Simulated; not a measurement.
# Ni2F6Tl2, PBE +U: a self-consistent calculation at fixed positions

Program: an electronic-structure code (development build), plane waves with its own PAW datasets. The cell is a known structure type with other elements put in, at an estimated volume. It was generated, and needn't be a real material.

## Input

Lengths are in Å, energies in eV and positions fractional. Keys for the starting density, mixing and convergence are left out.

```yaml
crystal:
  lattice:
    - [0.0, 4.05328113, 4.05328113]
    - [4.05328113, 0.0, 4.05328113]
    - [4.05328113, 4.05328113, 0.0]
  atoms:
    - { symbol: Ni, position: [0.0, 0.0, 0.0], spin: 2.0 }
    - { symbol: Ni, position: [0.5, 0.5, 0.5], spin: -2.0 }
    - { symbol: F, position: [0.75, 0.25, 0.25] }
    - { symbol: F, position: [0.25, 0.75, 0.75] }
    - { symbol: F, position: [0.25, 0.75, 0.25] }
    - { symbol: F, position: [0.75, 0.25, 0.75] }
    - { symbol: F, position: [0.25, 0.25, 0.75] }
    - { symbol: F, position: [0.75, 0.75, 0.25] }
    - { symbol: Tl, position: [0.25, 0.25, 0.25] }
    - { symbol: Tl, position: [0.75, 0.75, 0.75] }
kpoints:
  mp_grid: { grid: [4, 4, 4], shift: [0.0, 0.0, 0.0] }
magnetization:
  spin_polarized: true
scf:
  occupations: { method: fermi_dirac }
hamiltonian:
  pseudopotentials: { kind: paw }
  xc: pbe
  hubbard:
    projectors: all-electron-ortho-atomic
    sites: [{ species: Ni, l: d, u_eff: 4.58 }]
basis:
  ecutwfc: 420
```

## Result

- Free energy: -39417.2116 eV per cell, -3941.7212 eV per atom (its zero depends on the PAW datasets)
- Energy extrapolated to zero smearing: -39417.2116 eV per cell
- Valence electrons: 104
- k-points at the start of the run: 8
- Spin: collinear
- Total spin moment of the cell: about 0.0 μB

Electrons near each atom are the smooth valence density's integral over a sphere (radii in Å: Ni 1.38, F 0.96, Tl 1.40). The spheres may overlap, only waves up to 11 Å⁻¹ are summed, and the values aren't ionic charges. The spin moments are the program's own, from other spheres that don't overlap.

| Atom | Electrons | Spin moment, μB |
|---|---|---|
| Ni 1 | 17.48 | 1.72 |
| Ni 2 | 17.48 | -1.72 |
| F 3 | 6.72 | 0.00 |
| F 4 | 6.72 | 0.00 |
| F 5 | 6.72 | 0.00 |
| F 6 | 6.72 | 0.00 |
| F 7 | 6.72 | 0.00 |
| F 8 | 6.72 | 0.00 |
| Tl 9 | 11.17 | 0.00 |
| Tl 10 | 11.17 | 0.00 |

Long-wave Fourier components of the smooth valence density, as its integral over the cell times exp(-iG·r), in electrons:

| h k l | d, Å | Re | Im |
|---|---|---|---|
| 0 1 1 | 4.053 | 24.4 | 0.00 |
| 1 0 1 | 4.053 | 24.4 | 0.00 |
| 1 1 0 | 4.053 | 24.4 | 0.00 |
| 0 1 -1 | 2.866 | 28.7 | 0.00 |
| 1 0 -1 | 2.866 | 28.7 | 0.00 |
| 1 1 2 | 2.866 | 28.7 | 0.00 |
| 1 2 1 | 2.866 | 28.7 | 0.00 |
| 1 -1 0 | 2.866 | 28.7 | 0.00 |
| 2 1 1 | 2.866 | 28.7 | 0.00 |
| 0 0 2 | 2.340 | -14.5 | 0.00 |
| 0 2 0 | 2.340 | -14.5 | 0.00 |
| 2 0 0 | 2.340 | -14.5 | 0.00 |
| 2 2 2 | 2.340 | -14.5 | 0.00 |
| 0 2 2 | 2.027 | 53.3 | 0.00 |

This state isn't known to be the ground state.
